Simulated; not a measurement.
# IrF6Ba, PBE: a self-consistent calculation at fixed positions

Program: an electronic-structure code (development build), plane waves with its own PAW datasets. The cell is a slab in vacuum. It was generated, and needn't be a real material.

## Input

Lengths are in Å, energies in eV and positions fractional. Keys for the starting density, mixing and convergence are left out.

```yaml
crystal:
  lattice:
    - [5.065833, 0.0, 0.0]
    - [-0.789349, 4.880227, 0.0]
    - [0.0, 0.0, 17.646168]
  atoms:
    - { symbol: Ir, position: [0.910433, 0.90454, 0.117771] }
    - { symbol: F, position: [0.788324, 0.067777, 0.20855] }
    - { symbol: F, position: [0.183951, 0.785721, 0.188405] }
    - { symbol: F, position: [0.166808, 0.253091, 0.099095] }
    - { symbol: F, position: [0.046752, 0.743035, 0.026605] }
    - { symbol: F, position: [0.638096, 0.027402, 0.053967] }
    - { symbol: F, position: [0.676851, 0.564605, 0.133673] }
    - { symbol: Ba, position: [0.312316, 0.289486, 0.266479] }
kpoints:
  mp_grid: { grid: [4, 4, 1], shift: [0.0, 0.5, 0.0] }
magnetization:
  spin_polarized: false
scf:
  occupations: { method: fermi_dirac }
  lower_state_search: "off"
hamiltonian:
  pseudopotentials: { kind: paw }
  xc: pbe
basis:
  ecutwfc: 420
```

## Result

- Free energy: -22733.2414 eV per cell, -2841.6552 eV per atom (its zero depends on the PAW datasets)
- Energy extrapolated to zero smearing: -22733.0729 eV per cell
- Valence electrons: 69
- k-points at the start of the run: 8
- Spin: not polarised

Electrons near each atom are the smooth valence density's integral over a sphere (radii in Å: Ir 1.40, F 0.96, Ba 1.40). The spheres may overlap, only waves up to 11 Å⁻¹ are summed, and the values aren't ionic charges.

| Atom | Electrons |
|---|---|
| Ir 1 | 16.30 |
| F 2 | 6.73 |
| F 3 | 6.69 |
| F 4 | 6.62 |
| F 5 | 6.59 |
| F 6 | 6.61 |
| F 7 | 6.68 |
| Ba 8 | 7.23 |

Long-wave Fourier components of the smooth valence density, as its integral over the cell times exp(-iG·r), in electrons:

| h k l | d, Å | Re | Im |
|---|---|---|---|
| 0 0 1 | 17.646 | 39.8 | -46.4 |
| 0 0 2 | 8.823 | -4.20 | -42.1 |
| 0 0 3 | 5.882 | -15.4 | -16.3 |
| 1 0 0 | 5.001 | 15.5 | 5.00 |
| 0 1 0 | 4.880 | 16.8 | 6.62 |
| 1 0 1 | 4.811 | 14.7 | -1.31 |
| 1 0 -1 | 4.811 | 10.5 | 15.7 |
| 0 1 1 | 4.704 | 13.0 | -1.00 |
| 0 1 -1 | 4.704 | 10.4 | 19.8 |
| 0 0 4 | 4.412 | -8.74 | -5.12 |
| 1 0 2 | 4.351 | 13.2 | -9.02 |
| 1 0 -2 | 4.351 | -5.88 | 17.2 |
| 0 1 2 | 4.271 | 10.2 | -5.76 |
| 0 1 -2 | 4.271 | -7.60 | 18.6 |

This state isn't known to be the ground state.
